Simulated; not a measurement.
# Zn2Ir2O6, PBE: a self-consistent calculation at fixed positions

Program: an electronic-structure code (development build), plane waves with its own PAW datasets. The cell is a known structure type with other elements put in, then strained and with its atoms displaced. It was generated, and needn't be a real material.

## Input

Lengths are in Å, energies in eV and positions fractional. Keys for the starting density, mixing and convergence are left out.

```yaml
crystal:
  lattice:
    - [3.007474, 0.024279, -0.009983]
    - [1.465483, -4.804693, 0.080598]
    - [0.023232, 0.126416, -6.964983]
  atoms:
    - { symbol: Zn, position: [0.308758, 0.51383, 0.770823] }
    - { symbol: Zn, position: [0.696474, 0.501795, 0.216198] }
    - { symbol: Ir, position: [0.008463, 0.992724, 0.028701] }
    - { symbol: Ir, position: [0.960419, 0.029667, 0.479196] }
    - { symbol: O, position: [0.928032, 0.126264, 0.757587] }
    - { symbol: O, position: [0.043712, 0.871414, 0.261362] }
    - { symbol: O, position: [0.570146, 0.771729, 0.951133] }
    - { symbol: O, position: [0.368286, 0.233007, 0.440697] }
    - { symbol: O, position: [0.350345, 0.230772, 0.038902] }
    - { symbol: O, position: [0.712121, 0.755578, 0.543161] }
kpoints:
  mp_grid: { grid: [6, 4, 3], shift: [0.5, 0.0, 0.0] }
magnetization:
  spin_polarized: false
scf:
  occupations: { method: fermi_dirac }
  lower_state_search: "off"
hamiltonian:
  pseudopotentials: { kind: paw }
  xc: pbe
basis:
  ecutwfc: 420
```

## Result

- Free energy: -33899.8976 eV per cell, -3389.9898 eV per atom (its zero depends on the PAW datasets)
- Energy extrapolated to zero smearing: -33899.8257 eV per cell
- Valence electrons: 94
- k-points at the start of the run: 36
- Spin: not polarised

Electrons near each atom are the smooth valence density's integral over a sphere (radii in Å: Zn 1.40, Ir 1.40, O 0.95). The spheres may overlap, only waves up to 11 Å⁻¹ are summed, and the values aren't ionic charges.

| Atom | Electrons |
|---|---|
| Zn 1 | 10.96 |
| Zn 2 | 11.05 |
| Ir 3 | 17.80 |
| Ir 4 | 18.00 |
| O 5 | 5.71 |
| O 6 | 6.18 |
| O 7 | 5.88 |
| O 8 | 5.93 |
| O 9 | 5.88 |
| O 10 | 5.74 |

Long-wave Fourier components of the smooth valence density, as its integral over the cell times exp(-iG·r), in electrons:

| h k l | d, Å | Re | Im |
|---|---|---|---|
| 0 0 1 | 6.962 | 3.65 | -4.63 |
| 0 1 0 | 4.814 | 15.8 | -0.87 |
| 0 1 -1 | 4.028 | -2.99 | 5.93 |
| 0 1 1 | 3.895 | -2.14 | -1.61 |
| 0 0 2 | 3.481 | 10.4 | 0.00 |
| 1 0 0 | 2.883 | 10.6 | 2.06 |
| 0 1 -2 | 2.870 | 27.3 | -3.04 |
| 1 1 0 | 2.857 | 18.9 | 1.01 |
| 0 1 2 | 2.774 | 28.5 | -0.35 |
| 1 0 1 | 2.680 | 5.16 | -7.46 |
| 1 0 -1 | 2.648 | -11.4 | -1.33 |
| 1 1 -1 | 2.648 | 10.4 | -3.09 |
| 1 1 1 | 2.639 | -5.86 | -5.34 |
| 0 2 0 | 2.407 | 14.3 | -3.95 |

This state isn't known to be the ground state.
